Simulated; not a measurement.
# AuCrS2, HSE06: a self-consistent calculation at fixed positions

Program: an electronic-structure code (development build), plane waves with its own PAW datasets. The cell is strained, with displaced atoms. It was generated, and needn't be a real material.

## Input

Lengths are in Å, energies in eV and positions fractional. Keys for the starting density, mixing and convergence are left out.

```yaml
crystal:
  lattice:
    - [1.649053, 2.875072, -0.119397]
    - [-1.72702, 2.920086, -0.09849]
    - [-1.743985, 0.729916, 7.041752]
  atoms:
    - { symbol: Au, position: [0.825848, 0.337069, 0.483527] }
    - { symbol: Cr, position: [0.316785, 0.352094, 0.002634], spin: 3.0 }
    - { symbol: S, position: [0.91516, 0.129874, 0.804949] }
    - { symbol: S, position: [0.738789, 0.528931, 0.17566] }
kpoints:
  mp_grid: { grid: [6, 6, 3], shift: [0, 0, 0] }
magnetization:
  spin_polarized: true
scf:
  occupations: { method: fermi_dirac, width: 0.0412 }
hamiltonian:
  pseudopotentials: { kind: paw }
  xc: hse06
basis:
  ecutwfc: 420
```

## Result

- Free energy: -18336.4177 eV per cell, -4584.1044 eV per atom (its zero depends on the PAW datasets)
- Energy extrapolated to zero smearing: -18336.4177 eV per cell
- Valence electrons: 45
- k-points at the start of the run: 56
- Spin: collinear
- Total spin moment of the cell: about 3.0 μB

Electrons near each atom are the smooth valence density's integral over a sphere (radii in Å: Au 1.40, Cr 1.40, S 1.32). The spheres may overlap, only waves up to 11 Å⁻¹ are summed, and the values aren't ionic charges. The spin moments are the program's own, from other spheres that don't overlap.

| Atom | Electrons | Spin moment, μB |
|---|---|---|
| Au 1 | 18.06 | 0.00 |
| Cr 2 | 13.74 | 2.60 |
| S 3 | 5.63 | -0.04 |
| S 4 | 5.86 | -0.04 |

Long-wave Fourier components of the smooth valence density, as its integral over the cell times exp(-iG·r), in electrons:

| h k l | d, Å | Re | Im |
|---|---|---|---|
| 0 0 1 | 7.052 | -0.29 | -1.73 |
| 0 0 2 | 3.526 | 18.7 | 1.87 |
| 0 1 1 | 2.912 | 0.84 | 6.41 |
| 1 1 0 | 2.893 | 3.52 | -4.84 |
| 0 1 0 | 2.861 | -12.0 | -18.1 |
| 1 0 0 | 2.836 | 3.28 | 5.20 |
| 1 0 -1 | 2.814 | -9.92 | -18.0 |
| 1 1 1 | 2.737 | -11.4 | 17.2 |
| 1 1 -1 | 2.620 | -6.82 | 13.5 |
| 0 1 2 | 2.549 | -7.24 | -12.7 |
| 1 0 1 | 2.479 | -5.72 | -13.7 |
| 0 1 -1 | 2.450 | -0.74 | -1.84 |
| 1 0 -2 | 2.437 | 1.14 | -2.75 |
| 0 0 3 | 2.351 | -3.83 | -3.76 |

This state isn't known to be the ground state. A hybrid can settle in a wrong state on a partly filled d or f shell, so these values are doubtful.
